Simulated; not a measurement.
# Tl4Se4AlS8Mo4, r2SCAN: a self-consistent calculation at fixed positions

Program: an electronic-structure code (development build), plane waves with its own PAW datasets. The cell is a stack of two films. It was generated, and needn't be a real material.

## Input

Lengths are in Å, energies in eV and positions fractional. Keys for the starting density, mixing and convergence are left out.

```yaml
crystal:
  lattice:
    - [6.845369, 0.016625, -0.041917]
    - [-2.652056, 6.207312, 0.031404]
    - [-0.070715, 0.027851, 11.110615]
  atoms:
    - { symbol: Tl, position: [0.769741, 0.297169, 0.349128] }
    - { symbol: Tl, position: [0.551571, 0.550205, 0.112716] }
    - { symbol: Tl, position: [0.058134, 0.024521, 0.125778] }
    - { symbol: Tl, position: [0.28552, 0.803171, 0.344911] }
    - { symbol: Se, position: [0.060167, 0.398219, 0.081163] }
    - { symbol: Se, position: [0.886245, 0.857598, 0.327825] }
    - { symbol: Se, position: [0.312224, 0.425483, 0.393039] }
    - { symbol: Se, position: [0.440514, 0.974583, 0.149103] }
    - { symbol: Al, position: [0.026371, 0.198722, 0.724646] }
    - { symbol: S, position: [0.522403, 0.146301, 0.552938] }
    - { symbol: S, position: [0.64914, 0.47521, 0.763689] }
    - { symbol: S, position: [0.508176, 0.639057, 0.545891] }
    - { symbol: S, position: [0.952171, 0.639012, 0.537537] }
    - { symbol: S, position: [0.183671, 0.514397, 0.780972] }
    - { symbol: S, position: [0.016195, 0.141133, 0.515731] }
    - { symbol: S, position: [0.190362, 0.963048, 0.800865] }
    - { symbol: S, position: [0.648468, 0.954323, 0.801269] }
    - { symbol: Mo, position: [0.534744, 0.208366, 0.91063] }
    - { symbol: Mo, position: [0.336007, 0.809749, 0.628513] }
    - { symbol: Mo, position: [0.529325, 0.599825, 0.913227] }
    - { symbol: Mo, position: [0.963988, 0.599095, 0.912144] }
kpoints:
  mp_grid: { grid: [3, 3, 2], shift: [0.0, 0.0, 0.0] }
magnetization:
  spin_polarized: false
scf:
  occupations: { method: methfessel_paxton, width: 0.0312 }
  lower_state_search: "off"
hamiltonian:
  pseudopotentials: { kind: paw }
  xc: r2scan
basis:
  ecutwfc: 500
```

## Result

- Free energy: -95400.2862 eV per cell, -4542.8708 eV per atom (its zero depends on the PAW datasets)
- Energy extrapolated to zero smearing: -95400.2857 eV per cell
- Valence electrons: 223
- k-points at the start of the run: 10
- Spin: not polarised

Electrons near each atom are the smooth valence density's integral over a sphere (radii in Å: Tl 1.40, Se 1.40, Al 1.40, S 1.32, Mo 1.40). The spheres may overlap, only waves up to 11 Å⁻¹ are summed, and the values aren't ionic charges.

| Atom | Electrons |
|---|---|
| Tl 1 | 11.20 |
| Tl 2 | 11.53 |
| Tl 3 | 11.36 |
| Tl 4 | 11.33 |
| Se 5 | 15.03 |
| Se 6 | 14.91 |
| Se 7 | 14.97 |
| Se 8 | 15.03 |
| Al 9 | 2.28 |
| S 10 | 5.29 |
| S 11 | 5.60 |
| S 12 | 5.51 |
| S 13 | 5.13 |
| S 14 | 5.71 |
| S 15 | 5.21 |
| S 16 | 5.42 |
| S 17 | 5.38 |
| Mo 18 | 12.50 |
| Mo 19 | 12.78 |
| Mo 20 | 13.07 |
| Mo 21 | 12.48 |

Long-wave Fourier components of the smooth valence density, as its integral over the cell times exp(-iG·r), in electrons:

| h k l | d, Å | Re | Im |
|---|---|---|---|
| 0 0 1 | 11.110 | 14.7 | -19.8 |
| 1 0 0 | 6.301 | -14.0 | -16.9 |
| 0 1 0 | 6.214 | -12.1 | 13.7 |
| 1 -1 0 | 5.667 | -9.40 | -1.42 |
| 0 0 2 | 5.555 | 6.08 | 17.1 |
| 1 0 -1 | 5.504 | -0.43 | 21.6 |
| 1 0 1 | 5.459 | -6.49 | -4.90 |
| 0 1 1 | 5.435 | -15.9 | -20.9 |
| 0 1 -1 | 5.412 | -6.14 | 3.74 |
| 1 -1 -1 | 5.075 | -7.41 | 1.83 |
| 1 -1 1 | 5.022 | 9.43 | -19.8 |
| 1 0 -2 | 4.187 | 16.6 | -3.80 |
| 0 1 2 | 4.152 | -22.5 | -32.4 |
| 1 0 2 | 4.147 | -17.4 | -1.01 |

This state isn't known to be the ground state.
